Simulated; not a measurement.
# Si2ThOs2, LDA: a self-consistent calculation at fixed positions

Program: an electronic-structure code (development build), plane waves with its own PAW datasets. The cell is strained, with displaced atoms. It was generated, and needn't be a real material.

## Input

Lengths are in Å, energies in eV and positions fractional. Keys for the starting density, mixing and convergence are left out.

```yaml
crystal:
  lattice:
    - [-0.0074, 4.069124, -0.055291]
    - [4.116861, -0.0074, -0.002542]
    - [2.057707, 2.095593, -4.903708]
  atoms:
    - { symbol: Si, position: [0.357474, 0.328689, 0.275122] }
    - { symbol: Si, position: [0.646299, 0.617028, 0.761036] }
    - { symbol: Th, position: [0.004046, 0.025737, 0.973169] }
    - { symbol: Os, position: [0.756187, 0.270181, 0.482723] }
    - { symbol: Os, position: [0.27197, 0.756522, 0.480986] }
kpoints:
  mp_grid: { grid: [5, 5, 4], shift: [0.5, 0.5, 0.5] }
magnetization:
  spin_polarized: false
scf:
  occupations: { method: gaussian, width: 0.0753 }
  lower_state_search: "off"
hamiltonian:
  pseudopotentials: { kind: paw }
  xc: lda
basis:
  ecutwfc: 420
```

## Result

- Free energy: -36329.7521 eV per cell, -7265.9504 eV per atom (its zero depends on the PAW datasets)
- Energy extrapolated to zero smearing: -36329.7466 eV per cell
- Valence electrons: 52
- k-points at the start of the run: 50
- Spin: not polarised

Electrons near each atom are the smooth valence density's integral over a sphere (radii in Å: Si 1.40, Th 1.40, Os 1.40). The spheres may overlap, only waves up to 11 Å⁻¹ are summed, and the values aren't ionic charges.

| Atom | Electrons |
|---|---|
| Si 1 | 4.69 |
| Si 2 | 4.05 |
| Th 3 | 8.65 |
| Os 4 | 15.35 |
| Os 5 | 15.38 |

Long-wave Fourier components of the smooth valence density, as its integral over the cell times exp(-iG·r), in electrons:

| h k l | d, Å | Re | Im |
|---|---|---|---|
| 0 0 1 | 4.873 | -18.2 | -1.65 |
| 0 1 1 | 3.794 | 4.02 | -0.09 |
| 0 1 0 | 3.791 | 2.48 | -1.26 |
| 1 0 1 | 3.791 | 3.88 | 1.22 |
| 1 0 0 | 3.719 | 2.31 | -0.02 |
| 1 -1 0 | 2.899 | -12.1 | 0.15 |
| 1 1 1 | 2.888 | -12.1 | 1.08 |
| 1 0 2 | 2.573 | 2.82 | 0.51 |
| 0 1 2 | 2.552 | 2.64 | 0.29 |
| 0 1 -1 | 2.549 | 3.96 | -0.64 |
| 1 -1 1 | 2.512 | 16.9 | 2.37 |
| 1 1 2 | 2.507 | 17.2 | 1.14 |
| 1 0 -1 | 2.506 | 4.14 | -0.52 |
| 1 -1 -1 | 2.472 | 16.5 | -1.74 |

This state isn't known to be the ground state.
